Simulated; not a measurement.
# F6Rb2Co, a composed functional +U: a self-consistent calculation at fixed positions

Program: an electronic-structure code (development build), plane waves with its own PAW datasets. The cell is a slab in vacuum. It was generated, and needn't be a real material.

## Input

Lengths are in Å, energies in eV and positions fractional. Keys for the starting density, mixing and convergence are left out.

```yaml
crystal:
  lattice:
    - [6.194621, 0.0, 0.0]
    - [-0.166512, 8.541281, 0.0]
    - [0.0, 0.0, 19.17296876]
  atoms:
    - { symbol: F, position: [0.103199, 0.91104, 0.44333249] }
    - { symbol: F, position: [0.618425, 0.40512, 0.48710393] }
    - { symbol: F, position: [0.222332, 0.414307, 0.4784103] }
    - { symbol: F, position: [0.693018, 0.897168, 0.44591808] }
    - { symbol: F, position: [0.411123, 0.582285, 0.55666751] }
    - { symbol: F, position: [0.411032, 0.212292, 0.53615387] }
    - { symbol: Rb, position: [0.905273, 0.656231, 0.54700169] }
    - { symbol: Rb, position: [0.910384, 0.147263, 0.54399025] }
    - { symbol: Co, position: [0.439699, 0.388009, 0.54524634] }
kpoints:
  mp_grid: { grid: [3, 2, 1], shift: [0.0, 0.0, 0.0] }
magnetization:
  spin_polarized: true
scf:
  occupations: { method: fermi_dirac }
hamiltonian:
  pseudopotentials: { kind: paw }
  xc: { exchange: r2scan, correlation: pbesol }
  hubbard:
    projectors: all-electron-ortho-atomic
    sites: [{ species: Co, l: d, u_eff: 2.1 }]
efield:
  axis: 3
  dipole_correction: true
  amplitude: 0.295
basis:
  ecutwfc: 500
```

## Result

- Free energy: -16568.2278 eV per cell, -1840.9142 eV per atom (its zero depends on the PAW datasets)
- Energy extrapolated to zero smearing: -16568.2267 eV per cell
- Valence electrons: 77
- k-points at the start of the run: 4
- Spin: collinear
- Total spin moment of the cell: about 5.0 μB

Electrons near each atom are the smooth valence density's integral over a sphere (radii in Å: F 0.96, Rb 1.40, Co 1.39). The spheres may overlap, only waves up to 11 Å⁻¹ are summed, and the values aren't ionic charges. The spin moments are the program's own, from other spheres that don't overlap.

| Atom | Electrons | Spin moment, μB |
|---|---|---|
| F 1 | 6.50 | 0.51 |
| F 2 | 6.93 | 0.21 |
| F 3 | 6.71 | 0.21 |
| F 4 | 6.50 | 0.51 |
| F 5 | 6.82 | 0.13 |
| F 6 | 7.00 | 0.20 |
| Rb 7 | 7.44 | 0.00 |
| Rb 8 | 7.44 | 0.00 |
| Co 9 | 20.16 | 2.52 |

Eigenvalues of the Hubbard occupation matrices (spin up; spin down):

- Co 9 3d: 0.93 0.99 0.99 0.99 1.00; 0.17 0.21 0.26 0.36 0.99

Long-wave Fourier components of the smooth valence density, as its integral over the cell times exp(-iG·r), in electrons:

| h k l | d, Å | Re | Im |
|---|---|---|---|
| 0 0 1 | 19.173 | -73.3 | 6.80 |
| 0 0 2 | 9.586 | 62.9 | -12.5 |
| 0 1 0 | 8.541 | -16.4 | -12.8 |
| 0 1 1 | 7.802 | 20.9 | 5.04 |
| 0 1 -1 | 7.802 | 11.2 | 20.6 |
| 0 0 3 | 6.391 | -47.7 | 16.4 |
| 0 1 2 | 6.377 | -24.2 | 1.39 |
| 0 1 -2 | 6.377 | -6.02 | -27.0 |
| 1 0 0 | 6.193 | -14.7 | -5.05 |
| 1 0 1 | 5.894 | 15.9 | 0.05 |
| 1 0 -1 | 5.894 | 12.6 | 9.76 |
| 1 0 2 | 5.202 | -16.2 | 4.67 |
| 1 0 -2 | 5.202 | -9.87 | -13.6 |
| 0 1 3 | 5.117 | 25.8 | -5.63 |

This state isn't known to be the ground state.
